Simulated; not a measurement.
# TmCs2Se6Zn2, PBE: a self-consistent calculation at fixed positions

Program: an electronic-structure code (development build), plane waves with its own PAW datasets. The cell is a crystal's, with a point defect. It was generated, and needn't be a real material.

## Input

Lengths are in Å, energies in eV and positions fractional. Keys for the starting density, mixing and convergence are left out.

```yaml
crystal:
  lattice:
    - [4.109584, -0.00025, 0.001385]
    - [2.055274, -7.920713, -0.032146]
    - [-0.003652, -0.044898, -10.88455]
  atoms:
    - { symbol: Tm, position: [0.93392, 0.006695, 0.515899] }
    - { symbol: Cs, position: [0.67481, 0.507354, 0.739153] }
    - { symbol: Cs, position: [0.318554, 0.514989, 0.232261] }
    - { symbol: Se, position: [0.422091, 0.183566, 0.967039] }
    - { symbol: Se, position: [0.609254, 0.804638, 0.443728] }
    - { symbol: Se, position: [0.659751, 0.754107, 0.027334] }
    - { symbol: Se, position: [0.406997, 0.214865, 0.53378] }
    - { symbol: Se, position: [0.073324, 0.860707, 0.760833] }
    - { symbol: Se, position: [0.996311, 0.106735, 0.250046] }
    - { symbol: Zn, position: [0.476818, 0.092515, 0.735258] }
    - { symbol: Zn, position: [0.475498, 0.931752, 0.256574] }
kpoints:
  mp_grid: { grid: [5, 3, 2], shift: [0.5, 0.5, 0.5] }
magnetization:
  spin_polarized: false
scf:
  occupations: { method: fermi_dirac }
  lower_state_search: "off"
hamiltonian:
  pseudopotentials: { kind: paw }
  xc: pbe
basis:
  ecutwfc: 420
```

## Result

- Free energy: -63711.2303 eV per cell, -5791.9300 eV per atom (its zero depends on the PAW datasets)
- Energy extrapolated to zero smearing: -63710.8870 eV per cell
- Valence electrons: 161
- k-points at the start of the run: 15
- Spin: not polarised

Electrons near each atom are the smooth valence density's integral over a sphere (radii in Å: Tm 1.40, Cs 1.40, Se 1.40, Zn 1.40). The spheres may overlap, only waves up to 11 Å⁻¹ are summed, and the values aren't ionic charges.

| Atom | Electrons |
|---|---|
| Tm 1 | 21.10 |
| Cs 2 | 6.70 |
| Cs 3 | 6.68 |
| Se 4 | 14.65 |
| Se 5 | 15.20 |
| Se 6 | 14.65 |
| Se 7 | 15.22 |
| Se 8 | 14.86 |
| Se 9 | 15.12 |
| Zn 10 | 11.14 |
| Zn 11 | 11.53 |

Long-wave Fourier components of the smooth valence density, as its integral over the cell times exp(-iG·r), in electrons:

| h k l | d, Å | Re | Im |
|---|---|---|---|
| 0 0 1 | 10.884 | -21.4 | 0.59 |
| 0 1 0 | 7.920 | 62.6 | 1.67 |
| 0 1 1 | 6.430 | -19.4 | 3.59 |
| 0 1 -1 | 6.379 | -26.6 | 5.18 |
| 0 0 2 | 5.442 | 8.40 | -1.04 |
| 0 1 2 | 4.503 | -2.90 | -0.72 |
| 0 1 -2 | 4.468 | 10.8 | -5.28 |
| 1 1 0 | 3.978 | -14.6 | 6.12 |
| 1 0 0 | 3.978 | -20.7 | 4.80 |
| 0 2 0 | 3.960 | -4.82 | -10.3 |
| 1 0 -1 | 3.739 | -16.4 | -4.23 |
| 1 1 1 | 3.738 | -36.6 | -3.15 |
| 1 1 -1 | 3.735 | 5.78 | -10.4 |
| 1 0 1 | 3.733 | -7.67 | -3.97 |

This state isn't known to be the ground state.
